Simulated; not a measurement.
# YbSe, HSE06: a self-consistent calculation at fixed positions

Program: an electronic-structure code (development build), plane waves with its own PAW datasets. The cell is a known structure type with other elements put in, at an estimated volume. It was generated, and needn't be a real material.

## Input

Lengths are in Å, energies in eV and positions fractional. Keys for the starting density, mixing and convergence are left out.

```yaml
crystal:
  lattice:
    - [0.0, 2.934048, 2.934048]
    - [2.934048, 0.0, 2.934048]
    - [2.934048, 2.934048, 0.0]
  atoms:
    - { symbol: Yb, position: [0.0, 0.0, 0.0] }
    - { symbol: Se, position: [0.5, 0.5, 0.5] }
kpoints:
  mp_grid: { grid: [3, 3, 3], shift: [0, 0, 0] }
magnetization:
  spin_polarized: false
scf:
  occupations: { method: fermi_dirac, width: 0.0167 }
hamiltonian:
  pseudopotentials: { kind: paw }
  xc: hse06
basis:
  ecutwfc: 420
```

## Result

The hybrid ran on the mesh above. Its free energy and density were then corrected to a 5×5×5 mesh, by adding the change that a PBE run showed between the two meshes.

- Free energy: -19268.6851 eV per cell, -9634.3426 eV per atom (its zero depends on the PAW datasets)
- Valence electrons: 40
- k-points at the start of the run: 4
- Spin: not polarised

Electrons near each atom are the smooth valence density's integral over a sphere (radii in Å: Yb 1.40, Se 1.40). The spheres may overlap, only waves up to 11 Å⁻¹ are summed, and the values aren't ionic charges.

| Atom | Electrons |
|---|---|
| Yb 1 | 22.15 |
| Se 2 | 15.21 |

Long-wave Fourier components of the smooth valence density, as its integral over the cell times exp(-iG·r), in electrons:

| h k l | d, Å | Re | Im |
|---|---|---|---|
| 0 1 0 | 3.388 | 5.87 | 0.00 |
| 1 0 0 | 3.388 | 5.87 | 0.00 |
| 1 1 1 | 3.388 | 5.87 | 0.00 |
| 0 0 1 | 3.388 | 5.87 | 0.00 |
| 0 1 1 | 2.934 | 27.2 | 0.00 |
| 1 0 1 | 2.934 | 27.2 | 0.00 |
| 1 1 0 | 2.934 | 27.2 | 0.00 |
| 1 2 1 | 2.075 | 20.5 | 0.00 |
| 2 1 1 | 2.075 | 20.5 | 0.00 |
| 0 1 -1 | 2.075 | 20.5 | 0.00 |
| 1 0 -1 | 2.075 | 20.5 | 0.00 |
| 1 1 2 | 2.075 | 20.5 | 0.00 |
| 1 -1 0 | 2.075 | 20.5 | 0.00 |
| 0 2 1 | 1.769 | 3.66 | 0.00 |

This state isn't known to be the ground state.
